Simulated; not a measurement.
# SC, PBE: a self-consistent calculation at fixed positions

Program: an electronic-structure code (development build), plane waves with its own PAW datasets. The system is an isolated atom, molecule or cluster in a periodic box.

## Input

Lengths are in Å, energies in eV and positions fractional. Keys for the starting density, mixing and convergence are left out.

```yaml
crystal:
  lattice:
    - [10.593654, 0.0, 0.0]
    - [0.0, 9.82602, 0.0]
    - [0.0, 0.0, 10.435204]
  atoms:
    - { symbol: S, position: [0.243614, 0.629573, 0.274073] }
    - { symbol: C, position: [0.122307, 0.77571, 0.38718] }
kpoints:
  mp_grid: { grid: [1, 1, 1], shift: [0.0, 0.0, 0.0] }
magnetization:
  spin_polarized: false
scf:
  occupations: { method: fermi_dirac }
  lower_state_search: "off"
hamiltonian:
  pseudopotentials: { kind: paw }
  xc: pbe
basis:
  ecutwfc: 420
```

## Result

- Free energy: -1145.5560 eV per cell, -572.7780 eV per atom (its zero depends on the PAW datasets)
- Energy extrapolated to zero smearing: -1145.5553 eV per cell
- Valence electrons: 10
- k-points at the start of the run: 1
- Spin: not polarised

Electrons near each atom are the smooth valence density's integral over a sphere (radii in Å: S 1.32, C 1.06). The spheres may overlap, only waves up to 11 Å⁻¹ are summed, and the values aren't ionic charges.

| Atom | Electrons |
|---|---|
| S 1 | 4.82 |
| C 2 | 2.86 |

Long-wave Fourier components of the smooth valence density, as its integral over the cell times exp(-iG·r), in electrons:

| h k l | d, Å | Re | Im |
|---|---|---|---|
| 1 0 0 | 10.594 | 2.93 | -8.21 |
| 0 0 1 | 10.435 | -3.69 | -7.97 |
| 0 1 0 | 9.826 | -3.21 | 7.71 |
| 1 0 1 | 7.434 | -8.69 | 0.79 |
| 1 0 -1 | 7.434 | 4.81 | 4.53 |
| 1 1 0 | 7.204 | 6.41 | 5.77 |
| 1 -1 0 | 7.204 | -5.95 | 0.52 |
| 0 1 1 | 7.154 | 6.10 | -0.06 |
| 0 1 -1 | 7.154 | -5.83 | -6.30 |
| 1 1 1 | 5.929 | 2.13 | -7.06 |
| 1 1 -1 | 5.929 | -7.19 | 3.00 |
| 1 -1 1 | 5.929 | 3.30 | 6.40 |
| 1 -1 -1 | 5.929 | 0.64 | -3.34 |
| 2 0 0 | 5.297 | -4.40 | -3.56 |

This state isn't known to be the ground state.
